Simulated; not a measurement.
# Te6, PBEsol with spin-orbit coupling: a self-consistent calculation at fixed positions

Program: an electronic-structure code (development build), plane waves with its own PAW datasets. The cell is strained, with displaced atoms. It was generated, and needn't be a real material.

## Input

Lengths are in Å, energies in eV and positions fractional. Keys for the starting density, mixing and convergence are left out.

```yaml
crystal:
  lattice:
    - [4.57009, 0.000925, -6.069107]
    - [-2.286153, 3.95626, -0.001435]
    - [4.572455, -0.002118, 6.070885]
  atoms:
    - { symbol: Te, position: [0.449956, 0.036626, 0.775094] }
    - { symbol: Te, position: [0.977183, 0.982721, 0.320496] }
    - { symbol: Te, position: [0.141793, 0.247028, 0.800311] }
    - { symbol: Te, position: [0.619319, 0.30518, 0.355962] }
    - { symbol: Te, position: [0.364201, 0.754514, 0.401923] }
    - { symbol: Te, position: [0.826266, 0.718182, 0.843836] }
kpoints:
  mp_grid: { grid: [3, 5, 3], shift: [0.5, 0.0, 0.5] }
magnetization:
  noncollinear: true
  spin_orbit: true
scf:
  occupations: { method: fermi_dirac }
hamiltonian:
  pseudopotentials: { kind: paw_fr }
  xc: pbesol
basis:
  ecutwfc: 420
```

## Result

- Free energy: -41423.8378 eV per cell, -6903.9730 eV per atom (its zero depends on the PAW datasets)
- Energy extrapolated to zero smearing: -41423.7988 eV per cell
- Valence electrons: 96
- k-points at the start of the run: 23
- Spin: spinor wavefunctions, with every site's spin moment under 0.01 μB

Electrons near each atom are the smooth valence density's integral over a sphere (radii in Å: Te 1.40). The spheres may overlap, only waves up to 11 Å⁻¹ are summed, and the values aren't ionic charges.

| Atom | Electrons |
|---|---|
| Te 1 | 14.12 |
| Te 2 | 13.90 |
| Te 3 | 13.96 |
| Te 4 | 13.94 |
| Te 5 | 14.08 |
| Te 6 | 13.90 |

Long-wave Fourier components of the smooth valence density, as its integral over the cell times exp(-iG·r), in electrons:

| h k l | d, Å | Re | Im |
|---|---|---|---|
| 0 0 1 | 6.631 | -11.7 | 6.98 |
| 1 0 0 | 6.630 | -3.55 | -1.73 |
| 1 0 -1 | 6.070 | 4.47 | 3.18 |
| 0 1 -1 | 4.277 | -5.73 | -2.88 |
| 1 -1 0 | 4.276 | 6.52 | -9.30 |
| 1 -1 1 | 3.959 | 12.6 | 2.28 |
| 1 0 1 | 3.958 | 15.9 | 4.91 |
| 0 1 0 | 3.956 | 16.8 | -0.94 |
| 1 0 -2 | 3.603 | -1.34 | 1.50 |
| 2 0 -1 | 3.603 | -3.40 | 7.07 |
| 0 1 -2 | 3.317 | -10.6 | 5.47 |
| 0 0 2 | 3.315 | -27.1 | 45.7 |
| 2 0 0 | 3.315 | 9.32 | 7.10 |
| 1 1 -1 | 3.315 | -31.9 | 46.7 |

This state isn't known to be the ground state.
